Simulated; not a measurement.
# F6Rb3Y, r2SCAN: a self-consistent calculation at fixed positions

Program: an electronic-structure code (development build), plane waves with its own PAW datasets. The cell matches entry 1529659 of the Crystallography Open Database, at 1.019 times its volume per atom.

## Input

Lengths are in Å, energies in eV and positions fractional. Keys for the starting density, mixing and convergence are left out.

```yaml
crystal:
  lattice:
    - [-3.29568002, 3.29568002, 4.7296782]
    - [3.29568002, -3.29568002, 4.7296782]
    - [3.29568002, 3.29568002, -4.7296782]
  atoms:
    - { symbol: F, position: [0.21, 0.21, 0.0] }
    - { symbol: F, position: [0.79, 0.79, 0.0] }
    - { symbol: Rb, position: [0.75, 0.25, 0.5] }
    - { symbol: Rb, position: [0.25, 0.75, 0.5] }
    - { symbol: Rb, position: [0.5, 0.5, 0.0] }
    - { symbol: F, position: [0.0, 0.29, 0.29] }
    - { symbol: F, position: [0.29, 0.0, 0.29] }
    - { symbol: F, position: [0.0, 0.71, 0.71] }
    - { symbol: F, position: [0.71, 0.0, 0.71] }
    - { symbol: "Y", position: [0.0, 0.0, 0.0] }
kpoints:
  mp_grid: { grid: [4, 4, 4], shift: [0.0, 0.0, 0.0] }
magnetization:
  spin_polarized: false
scf:
  occupations: { method: fermi_dirac, width: 0.132 }
  lower_state_search: "off"
hamiltonian:
  pseudopotentials: { kind: paw }
  xc: r2scan
basis:
  ecutwfc: 500
```

## Result

- Free energy: -18566.2498 eV per cell, -1856.6250 eV per atom (its zero depends on the PAW datasets)
- Energy extrapolated to zero smearing: -18566.2498 eV per cell
- Valence electrons: 80
- k-points at the start of the run: 13
- Spin: not polarised

Electrons near each atom are the smooth valence density's integral over a sphere (radii in Å: F 0.96, Rb 1.40, Y 1.40). The spheres may overlap, only waves up to 11 Å⁻¹ are summed, and the values aren't ionic charges.

| Atom | Electrons |
|---|---|
| F 1 | 6.79 |
| F 2 | 6.79 |
| Rb 3 | 7.47 |
| Rb 4 | 7.47 |
| Rb 5 | 7.44 |
| F 6 | 6.83 |
| F 7 | 6.83 |
| F 8 | 6.83 |
| F 9 | 6.83 |
| Y 10 | 10.49 |

Long-wave Fourier components of the smooth valence density, as its integral over the cell times exp(-iG·r), in electrons:

| h k l | d, Å | Re | Im |
|---|---|---|---|
| 0 1 0 | 5.408 | 15.0 | 0.00 |
| 0 1 -1 | 5.408 | 15.0 | 0.00 |
| 1 0 0 | 5.408 | 15.0 | 0.00 |
| 1 0 -1 | 5.408 | 15.0 | 0.00 |
| 1 1 -1 | 4.730 | 16.2 | 0.00 |
| 0 0 1 | 4.661 | 7.88 | 0.00 |
| 1 -1 0 | 4.661 | 7.88 | 0.00 |
| 2 0 -1 | 3.320 | 3.88 | 0.00 |
| 0 2 -1 | 3.320 | 3.88 | 0.00 |
| 1 1 0 | 3.320 | 3.88 | 0.00 |
| 1 1 -2 | 3.320 | 3.88 | 0.00 |
| 1 -1 1 | 3.296 | 33.3 | 0.00 |
| 1 -1 -1 | 3.296 | 33.3 | 0.00 |
| 1 2 -2 | 2.844 | 1.93 | 0.00 |

This state isn't known to be the ground state.
